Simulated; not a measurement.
# Ru4Sm2Pt6Lu2, PBE: a self-consistent calculation at fixed positions

Program: an electronic-structure code (development build), plane waves with its own PAW datasets. The cell is a stack of two films. It was generated, and needn't be a real material.

## Input

Lengths are in Å, energies in eV and positions fractional. Keys for the starting density, mixing and convergence are left out.

```yaml
crystal:
  lattice:
    - [5.617357, -0.008068, -0.022998]
    - [-2.801691, -4.862109, -0.02457]
    - [-0.041328, 0.074842, 9.957527]
  atoms:
    - { symbol: Ru, position: [0.682285, 0.878555, 0.327891] }
    - { symbol: Ru, position: [0.523369, 0.5476, 0.130344] }
    - { symbol: Ru, position: [0.204912, 0.395583, 0.339138] }
    - { symbol: Ru, position: [0.701123, 0.371835, 0.33936] }
    - { symbol: Sm, position: [0.870535, 0.220479, 0.080576] }
    - { symbol: Sm, position: [0.189943, 0.875057, 0.182336] }
    - { symbol: Pt, position: [0.476099, 0.408688, 0.594877] }
    - { symbol: Pt, position: [0.127503, 0.730743, 0.837809] }
    - { symbol: Pt, position: [0.460926, 0.898058, 0.586138] }
    - { symbol: Pt, position: [0.121771, 0.236407, 0.843009] }
    - { symbol: Pt, position: [0.967186, 0.89153, 0.600384] }
    - { symbol: Pt, position: [0.62327, 0.228668, 0.832467] }
    - { symbol: Lu, position: [0.96457, 0.409051, 0.593769] }
    - { symbol: Lu, position: [0.63639, 0.726011, 0.84067] }
kpoints:
  mp_grid: { grid: [4, 4, 2], shift: [0.0, 0.5, 0.5] }
magnetization:
  spin_polarized: false
scf:
  occupations: { method: fermi_dirac }
  lower_state_search: "off"
hamiltonian:
  pseudopotentials: { kind: paw }
  xc: pbe
basis:
  ecutwfc: 420
```

## Result

- Free energy: -144602.6224 eV per cell, -10328.7587 eV per atom (its zero depends on the PAW datasets)
- Energy extrapolated to zero smearing: -144601.7875 eV per cell
- Valence electrons: 254
- k-points at the start of the run: 16
- Spin: not polarised

Electrons near each atom are the smooth valence density's integral over a sphere (radii in Å: Ru 1.40, Sm 1.40, Pt 1.40, Lu 1.40). The spheres may overlap, only waves up to 11 Å⁻¹ are summed, and the values aren't ionic charges.

| Atom | Electrons |
|---|---|
| Ru 1 | 14.98 |
| Ru 2 | 15.02 |
| Ru 3 | 14.99 |
| Ru 4 | 14.97 |
| Sm 5 | 13.86 |
| Sm 6 | 13.67 |
| Pt 7 | 17.02 |
| Pt 8 | 17.00 |
| Pt 9 | 16.96 |
| Pt 10 | 17.05 |
| Pt 11 | 16.99 |
| Pt 12 | 17.06 |
| Lu 13 | 23.19 |
| Lu 14 | 23.13 |

Long-wave Fourier components of the smooth valence density, as its integral over the cell times exp(-iG·r), in electrons:

| h k l | d, Å | Re | Im |
|---|---|---|---|
| 0 0 1 | 9.956 | -16.5 | 34.6 |
| 0 0 2 | 4.978 | -25.2 | 0.11 |
| 1 0 0 | 4.871 | -2.91 | 18.7 |
| 0 1 0 | 4.866 | -20.2 | -2.94 |
| 1 -1 0 | 4.859 | 2.30 | 16.9 |
| 1 0 -1 | 4.401 | -2.58 | -7.18 |
| 0 1 -1 | 4.398 | 13.4 | 2.83 |
| 1 -1 1 | 4.367 | 15.0 | -1.46 |
| 1 -1 -1 | 4.366 | 4.26 | 3.67 |
| 1 0 1 | 4.350 | -3.77 | 7.26 |
| 0 1 1 | 4.346 | 1.17 | 7.98 |
| 1 0 -2 | 3.507 | 17.3 | 12.4 |
| 0 1 -2 | 3.506 | -1.52 | -11.0 |
| 1 -1 2 | 3.478 | -18.7 | 15.0 |

This state isn't known to be the ground state.
